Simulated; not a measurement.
# Zr2Al4C5, BLYP: a self-consistent calculation at fixed positions

Program: an electronic-structure code (development build), plane waves with its own PAW datasets. The cell is a known structure type with other elements put in, at an estimated volume, with no exact symmetry. It was generated, and needn't be a real material.

## Input

Lengths are in Å, energies in eV and positions fractional. Keys for the starting density, mixing and convergence are left out.

```yaml
crystal:
  lattice:
    - [3.22488848, 0.06359377, 0.0050565]
    - [-1.55737053, 2.86812862, -0.04010125]
    - [-1.57331004, 0.75656699, 14.11254632]
  atoms:
    - { symbol: Zr, position: [0.62724, 0.355041, 0.891831] }
    - { symbol: Al, position: [0.192579, 0.837068, 0.527911] }
    - { symbol: Al, position: [0.366439, 0.609915, 0.055815] }
    - { symbol: C, position: [0.995681, 0.983748, 0.995332] }
    - { symbol: C, position: [0.271783, 0.725265, 0.797296] }
    - { symbol: Al, position: [0.055267, 0.940769, 0.210056] }
    - { symbol: Zr, position: [0.904465, 0.088849, 0.693152] }
    - { symbol: C, position: [0.524975, 0.452496, 0.596084] }
    - { symbol: C, position: [0.40417, 0.618429, 0.195818] }
    - { symbol: Al, position: [0.408163, 0.511689, 0.349177] }
    - { symbol: C, position: [0.105337, 0.852329, 0.385932] }
kpoints:
  mp_grid: { grid: [6, 6, 2], shift: [0.5, 0.5, 0.5] }
magnetization:
  spin_polarized: false
scf:
  occupations: { method: fermi_dirac, width: 0.1177 }
  lower_state_search: "off"
hamiltonian:
  pseudopotentials: { kind: paw }
  xc: blyp
basis:
  ecutwfc: 420
```

## Result

- Free energy: -11818.4593 eV per cell, -1074.4054 eV per atom (its zero depends on the PAW datasets)
- Energy extrapolated to zero smearing: -11818.4197 eV per cell
- Valence electrons: 56
- k-points at the start of the run: 36
- Spin: not polarised

Electrons near each atom are the smooth valence density's integral over a sphere (radii in Å: Zr 1.40, Al 1.40, C 1.06). The spheres may overlap, only waves up to 11 Å⁻¹ are summed, and the values aren't ionic charges.

| Atom | Electrons |
|---|---|
| Zr 1 | 10.28 |
| Al 2 | 2.62 |
| Al 3 | 2.83 |
| C 4 | 3.96 |
| C 5 | 3.87 |
| Al 6 | 3.16 |
| Zr 7 | 10.24 |
| C 8 | 3.95 |
| C 9 | 4.23 |
| Al 10 | 3.00 |
| C 11 | 4.04 |

Long-wave Fourier components of the smooth valence density, as its integral over the cell times exp(-iG·r), in electrons:

| h k l | d, Å | Re | Im |
|---|---|---|---|
| 0 0 1 | 14.124 | 4.06 | 12.4 |
| 0 0 2 | 7.062 | -4.97 | 2.39 |
| 0 0 3 | 4.708 | 4.08 | 4.05 |
| 0 0 4 | 3.531 | -5.36 | 8.19 |
| 0 1 0 | 2.896 | 0.55 | -1.03 |
| 0 1 1 | 2.861 | 4.79 | -0.28 |
| 1 0 0 | 2.856 | 0.20 | 1.25 |
| 1 0 -1 | 2.842 | 3.51 | 0.95 |
| 0 0 5 | 2.825 | 1.14 | -0.17 |
| 0 1 -1 | 2.813 | -8.66 | -3.37 |
| 1 -1 -1 | 2.763 | -0.49 | -1.75 |
| 1 0 1 | 2.759 | -8.34 | 2.78 |
| 1 -1 0 | 2.754 | 4.41 | -0.88 |
| 1 0 -2 | 2.721 | -1.04 | 2.75 |

This state isn't known to be the ground state.
